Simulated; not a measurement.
# Sb8Bi4, PBEsol with spin-orbit coupling: a self-consistent calculation at fixed positions

Program: an electronic-structure code (development build), plane waves with its own PAW datasets. The cell is a known structure type with other elements put in, then strained and with its atoms displaced. It was generated, and needn't be a real material.

## Input

Lengths are in Å, energies in eV and positions fractional. Keys for the starting density, mixing and convergence are left out.

```yaml
crystal:
  lattice:
    - [7.19467, 0.026887, -0.002828]
    - [0.029108, 7.763555, 0.03274]
    - [-1.095555, 0.026796, 7.326529]
  atoms:
    - { symbol: Sb, position: [0.404985, 0.0993, 0.230798] }
    - { symbol: Sb, position: [0.624606, 0.574022, 0.298694] }
    - { symbol: Sb, position: [0.599572, 0.868091, 0.784176] }
    - { symbol: Sb, position: [0.382041, 0.449871, 0.747636] }
    - { symbol: Bi, position: [0.258611, 0.443999, 0.281506] }
    - { symbol: Bi, position: [0.741072, 0.93632, 0.209139] }
    - { symbol: Bi, position: [0.810188, 0.497358, 0.656818] }
    - { symbol: Bi, position: [0.237656, 0.027315, 0.801779] }
    - { symbol: Sb, position: [0.901787, 0.323737, 0.008215] }
    - { symbol: Sb, position: [0.007375, 0.762704, 0.486097] }
    - { symbol: Sb, position: [0.074393, 0.764111, 0.973952] }
    - { symbol: Sb, position: [0.949121, 0.222458, 0.523699] }
kpoints:
  mp_grid: { grid: [3, 3, 3], shift: [0.0, 0.5, 0.5] }
magnetization:
  noncollinear: true
  spin_orbit: true
scf:
  occupations: { method: methfessel_paxton, width: 0.0233 }
hamiltonian:
  pseudopotentials: { kind: paw_fr }
  xc: pbesol
basis:
  ecutwfc: 420
```

## Result

- Free energy: -100408.0267 eV per cell, -8367.3356 eV per atom (its zero depends on the PAW datasets)
- Energy extrapolated to zero smearing: -100408.0266 eV per cell
- Valence electrons: 180
- k-points at the start of the run: 14
- Spin: spinor wavefunctions, with every site's spin moment under 0.01 μB

Electrons near each atom are the smooth valence density's integral over a sphere (radii in Å: Sb 1.40, Bi 1.40). The spheres may overlap, only waves up to 11 Å⁻¹ are summed, and the values aren't ionic charges.

| Atom | Electrons |
|---|---|
| Sb 1 | 13.03 |
| Sb 2 | 13.06 |
| Sb 3 | 12.93 |
| Sb 4 | 12.84 |
| Bi 5 | 12.85 |
| Bi 6 | 12.91 |
| Bi 7 | 13.05 |
| Bi 8 | 12.90 |
| Sb 9 | 12.91 |
| Sb 10 | 13.00 |
| Sb 11 | 12.96 |
| Sb 12 | 13.08 |

Long-wave Fourier components of the smooth valence density, as its integral over the cell times exp(-iG·r), in electrons:

| h k l | d, Å | Re | Im |
|---|---|---|---|
| 0 1 0 | 7.763 | -6.71 | 3.59 |
| 0 0 1 | 7.326 | -2.07 | 0.53 |
| 1 0 0 | 7.115 | 12.0 | 5.12 |
| 1 0 -1 | 5.530 | -11.0 | -15.5 |
| 0 1 1 | 5.351 | 10.1 | 1.02 |
| 0 1 -1 | 5.306 | 18.3 | 2.54 |
| 1 1 0 | 5.268 | -12.6 | -4.38 |
| 1 -1 0 | 5.223 | 7.41 | -4.21 |
| 1 0 1 | 4.763 | -0.54 | -0.58 |
| 1 1 -1 | 4.505 | -23.8 | -5.54 |
| 1 -1 -1 | 4.503 | -21.4 | 6.49 |
| 1 1 1 | 4.080 | 16.9 | 9.47 |
| 1 -1 1 | 4.040 | -6.55 | -6.11 |
| 0 2 0 | 3.882 | 13.9 | 17.1 |

This state isn't known to be the ground state.
